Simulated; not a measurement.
# O8Ta2Lu2, PBE: a self-consistent calculation at fixed positions

Program: an electronic-structure code (development build), plane waves with its own PAW datasets. The cell matches entry 1530904 of the Crystallography Open Database, at 0.999 times its volume per atom.

## Input

Lengths are in Å, energies in eV and positions fractional. Keys for the starting density, mixing and convergence are left out.

```yaml
crystal:
  lattice:
    - [5.238487, 0.0, 0.0]
    - [0.0, 5.422434, 0.0]
    - [-0.535995, 0.0, 5.032077]
  atoms:
    - { symbol: O, position: [0.0995, 0.0844, 0.2505] }
    - { symbol: O, position: [0.4005, 0.0844, 0.7495] }
    - { symbol: O, position: [0.9005, 0.9156, 0.7495] }
    - { symbol: O, position: [0.5995, 0.9156, 0.2505] }
    - { symbol: O, position: [0.5018, 0.433, 0.2704] }
    - { symbol: O, position: [0.9982, 0.433, 0.7296] }
    - { symbol: O, position: [0.4982, 0.567, 0.7296] }
    - { symbol: O, position: [0.0018, 0.567, 0.2704] }
    - { symbol: Ta, position: [0.25, 0.3038, 0.0] }
    - { symbol: Ta, position: [0.75, 0.6962, 0.0] }
    - { symbol: Lu, position: [0.25, 0.7681, 0.5] }
    - { symbol: Lu, position: [0.75, 0.2319, 0.5] }
kpoints:
  mp_grid: { grid: [4, 4, 4], shift: [0.5, 0.5, 0.0] }
magnetization:
  spin_polarized: false
scf:
  occupations: { method: fermi_dirac }
  lower_state_search: "off"
hamiltonian:
  pseudopotentials: { kind: paw }
  xc: pbe
basis:
  ecutwfc: 420
```

## Result

- Free energy: -53883.7242 eV per cell, -4490.3103 eV per atom (its zero depends on the PAW datasets)
- Energy extrapolated to zero smearing: -53883.7242 eV per cell
- Valence electrons: 124
- k-points at the start of the run: 16
- Spin: not polarised

Electrons near each atom are the smooth valence density's integral over a sphere (radii in Å: O 0.95, Ta 1.40, Lu 1.40). The spheres may overlap, only waves up to 11 Å⁻¹ are summed, and the values aren't ionic charges.

| Atom | Electrons |
|---|---|
| O 1 | 5.72 |
| O 2 | 5.72 |
| O 3 | 5.72 |
| O 4 | 5.72 |
| O 5 | 5.85 |
| O 6 | 5.85 |
| O 7 | 5.85 |
| O 8 | 5.85 |
| Ta 9 | 11.69 |
| Ta 10 | 11.69 |
| Lu 11 | 23.39 |
| Lu 12 | 23.39 |

Long-wave Fourier components of the smooth valence density, as its integral over the cell times exp(-iG·r), in electrons:

| h k l | d, Å | Re | Im |
|---|---|---|---|
| 0 1 0 | 5.422 | -2.61 | 0.00 |
| 0 0 1 | 5.032 | -26.2 | 0.00 |
| 1 1 0 | 3.756 | 17.2 | 0.00 |
| 1 -1 0 | 3.756 | -17.2 | 0.00 |
| 0 1 1 | 3.688 | -7.15 | 0.00 |
| 0 1 -1 | 3.688 | -7.15 | 0.00 |
| 1 1 -1 | 3.127 | -47.6 | 0.00 |
| 1 -1 -1 | 3.127 | 47.6 | 0.00 |
| 1 1 1 | 2.906 | -45.3 | 0.00 |
| 1 -1 1 | 2.906 | 45.3 | 0.00 |
| 0 2 0 | 2.711 | -21.1 | 0.00 |
| 2 0 0 | 2.604 | -20.9 | 0.00 |
| 0 0 2 | 2.516 | 9.75 | 0.00 |
| 2 0 -1 | 2.420 | 33.2 | 0.00 |

This state isn't known to be the ground state.
